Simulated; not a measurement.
# SiCH6, r2SCAN: a self-consistent calculation at fixed positions

Program: an electronic-structure code (development build), plane waves with its own PAW datasets. The system is an isolated atom, molecule or cluster in a periodic box.

## Input

Lengths are in Å, energies in eV and positions fractional. Keys for the starting density, mixing and convergence are left out.

```yaml
crystal:
  lattice:
    - [12.480459, 0.0, 0.0]
    - [0.0, 12.76341, 0.0]
    - [0.0, 0.0, 11.716982]
  atoms:
    - { symbol: Si, position: [0.511635918, 0.561188344, 0.518419965] }
    - { symbol: C, position: [0.460575806, 0.424657967, 0.524606401] }
    - { symbol: H, position: [0.614948443, 0.567325628, 0.557420204] }
    - { symbol: H, position: [0.442981837, 0.623484636, 0.589858553] }
    - { symbol: H, position: [0.503772586, 0.600557693, 0.410141447] }
    - { symbol: H, position: [0.385051557, 0.413876041, 0.56706861] }
    - { symbol: H, position: [0.517538521, 0.376515364, 0.568441734] }
    - { symbol: H, position: [0.44662762, 0.393176969, 0.442903842] }
kpoints:
  mp_grid: { grid: [1, 1, 1], shift: [0.0, 0.0, 0.0] }
magnetization:
  spin_polarized: false
scf:
  occupations: { method: fermi_dirac, width: 0.0279 }
  lower_state_search: "off"
hamiltonian:
  pseudopotentials: { kind: paw }
  xc: r2scan
basis:
  ecutwfc: 500
```

## Result

- Free energy: -986.8656 eV per cell, -123.3582 eV per atom (its zero depends on the PAW datasets)
- Energy extrapolated to zero smearing: -986.8656 eV per cell
- Valence electrons: 14
- k-points at the start of the run: 1
- Spin: not polarised

Electrons near each atom are the smooth valence density's integral over a sphere (radii in Å: Si 1.40, C 1.06, H 0.66). The spheres may overlap, only waves up to 11 Å⁻¹ are summed, and the values aren't ionic charges.

| Atom | Electrons |
|---|---|
| Si 1 | 4.47 |
| C 2 | 4.63 |
| H 3 | 0.81 |
| H 4 | 0.77 |
| H 5 | 0.81 |
| H 6 | 0.89 |
| H 7 | 0.89 |
| H 8 | 0.92 |

Long-wave Fourier components of the smooth valence density, as its integral over the cell times exp(-iG·r), in electrons:

| h k l | d, Å | Re | Im |
|---|---|---|---|
| 0 1 0 | 12.763 | -11.6 | -0.44 |
| 1 0 0 | 12.480 | -12.7 | -1.22 |
| 0 0 1 | 11.717 | -12.7 | 1.84 |
| 1 1 0 | 8.923 | 9.52 | 1.36 |
| 1 -1 0 | 8.923 | 11.5 | 0.51 |
| 0 1 1 | 8.631 | 10.7 | -0.93 |
| 0 1 -1 | 8.631 | 10.4 | 2.07 |
| 1 0 1 | 8.542 | 11.8 | -0.44 |
| 1 0 -1 | 8.542 | 11.4 | 2.66 |
| 1 1 1 | 7.099 | -8.97 | -0.21 |
| 1 1 -1 | 7.099 | -8.31 | -2.61 |
| 1 -1 1 | 7.099 | -10.5 | 1.02 |
| 1 -1 -1 | 7.099 | -10.6 | -1.63 |
| 0 2 0 | 6.382 | 5.78 | 0.81 |

This state isn't known to be the ground state.
